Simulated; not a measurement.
# Te2Ni6O12, PBE +U: a self-consistent calculation at fixed positions

Program: an electronic-structure code (development build), plane waves with its own PAW datasets. The cell matches entry 1538359 of the Crystallography Open Database, at 1.003 times its volume per atom.

## Input

Lengths are in Å, energies in eV and positions fractional. Keys for the starting density, mixing and convergence are left out.

```yaml
crystal:
  lattice:
    - [2.55406577, -1.47459135, 9.17922128]
    - [-2.55406577, 1.47459135, 4.58961064]
    - [2.55406577, 4.42377405, 0.0]
  atoms:
    - { symbol: Te, position: [0.148, 0.148, 0.0] }
    - { symbol: Te, position: [0.648, 0.148, 0.5] }
    - { symbol: Ni, position: [0.148, 0.648, 0.5] }
    - { symbol: Ni, position: [0.648, 0.648, 0.0] }
    - { symbol: Ni, position: [0.352, 0.352, 0.0] }
    - { symbol: Ni, position: [0.852, 0.352, 0.5] }
    - { symbol: O, position: [0.097, 0.056, 0.347] }
    - { symbol: O, position: [0.597, 0.056, 0.847] }
    - { symbol: O, position: [0.403, 0.444, 0.347] }
    - { symbol: O, position: [0.903, 0.444, 0.847] }
    - { symbol: O, position: [0.25, 0.75, 0.806] }
    - { symbol: O, position: [0.75, 0.75, 0.306] }
    - { symbol: Ni, position: [0.352, 0.852, 0.5] }
    - { symbol: Ni, position: [0.852, 0.852, 0.0] }
    - { symbol: O, position: [0.403, 0.944, 0.153] }
    - { symbol: O, position: [0.903, 0.944, 0.653] }
    - { symbol: O, position: [0.097, 0.556, 0.153] }
    - { symbol: O, position: [0.597, 0.556, 0.653] }
    - { symbol: O, position: [0.25, 0.25, 0.694] }
    - { symbol: O, position: [0.75, 0.25, 0.194] }
kpoints:
  mp_grid: { grid: [3, 4, 4], shift: [0.0, 0.5, 0.5] }
magnetization:
  spin_polarized: true
scf:
  occupations: { method: methfessel_paxton, width: 0.0597 }
hamiltonian:
  pseudopotentials: { kind: paw }
  xc: pbe
  hubbard:
    projectors: all-electron-ortho-atomic
    sites: [{ species: Ni, l: d, u_eff: 1.06 }]
basis:
  ecutwfc: 420
```

## Result

- Free energy: -55791.5174 eV per cell, -2789.5759 eV per atom (its zero depends on the PAW datasets)
- Energy extrapolated to zero smearing: -55791.5174 eV per cell
- Valence electrons: 212
- k-points at the start of the run: 24
- Spin: collinear

Electrons near each atom are the smooth valence density's integral over a sphere (radii in Å: Te 1.40, Ni 1.38, O 0.95). The spheres may overlap, only waves up to 11 Å⁻¹ are summed, and the values aren't ionic charges. The spin moments are the program's own, from other spheres that don't overlap.

| Atom | Electrons | Spin moment, μB |
|---|---|---|
| Te 1 | 14.59 | 0.00 |
| Te 2 | 14.59 | 0.00 |
| Ni 3 | 17.76 | 1.51 |
| Ni 4 | 17.76 | 1.51 |
| Ni 5 | 17.87 | 1.49 |
| Ni 6 | 17.87 | 1.49 |
| O 7 | 5.71 | 0.04 |
| O 8 | 5.71 | 0.04 |
| O 9 | 5.71 | 0.04 |
| O 10 | 5.71 | 0.04 |
| O 11 | 5.71 | 0.04 |
| O 12 | 5.71 | 0.04 |
| Ni 13 | 17.88 | -1.44 |
| Ni 14 | 17.88 | -1.44 |
| O 15 | 5.68 | 0.08 |
| O 16 | 5.68 | 0.08 |
| O 17 | 5.68 | 0.08 |
| O 18 | 5.68 | 0.08 |
| O 19 | 5.68 | 0.08 |
| O 20 | 5.68 | 0.08 |

Long-wave Fourier components of the smooth valence density, as its integral over the cell times exp(-iG·r), in electrons:

| h k l | d, Å | Re | Im |
|---|---|---|---|
| 2 1 0 | 4.590 | 6.65 | 2.68 |
| 1 0 -1 | 4.212 | -4.51 | 5.98 |
| 1 0 1 | 4.212 | -4.51 | 5.98 |
| 0 1 0 | 4.212 | -4.51 | 5.98 |
| 1 1 1 | 3.722 | -37.3 | 7.73 |
| 2 0 0 | 3.722 | -37.3 | 7.73 |
| 1 1 -1 | 3.722 | -37.3 | 7.73 |
| 3 1 -1 | 2.717 | -73.2 | -4.89 |
| 3 1 1 | 2.717 | -73.2 | -4.89 |
| 2 2 0 | 2.717 | -73.2 | -4.89 |
| 0 0 2 | 2.554 | 67.4 | 0.13 |
| 1 -1 -1 | 2.554 | 67.4 | 0.13 |
| 1 -1 1 | 2.554 | 67.4 | -0.13 |
| 3 2 1 | 2.338 | 0.52 | -8.94 |

This state isn't known to be the ground state.
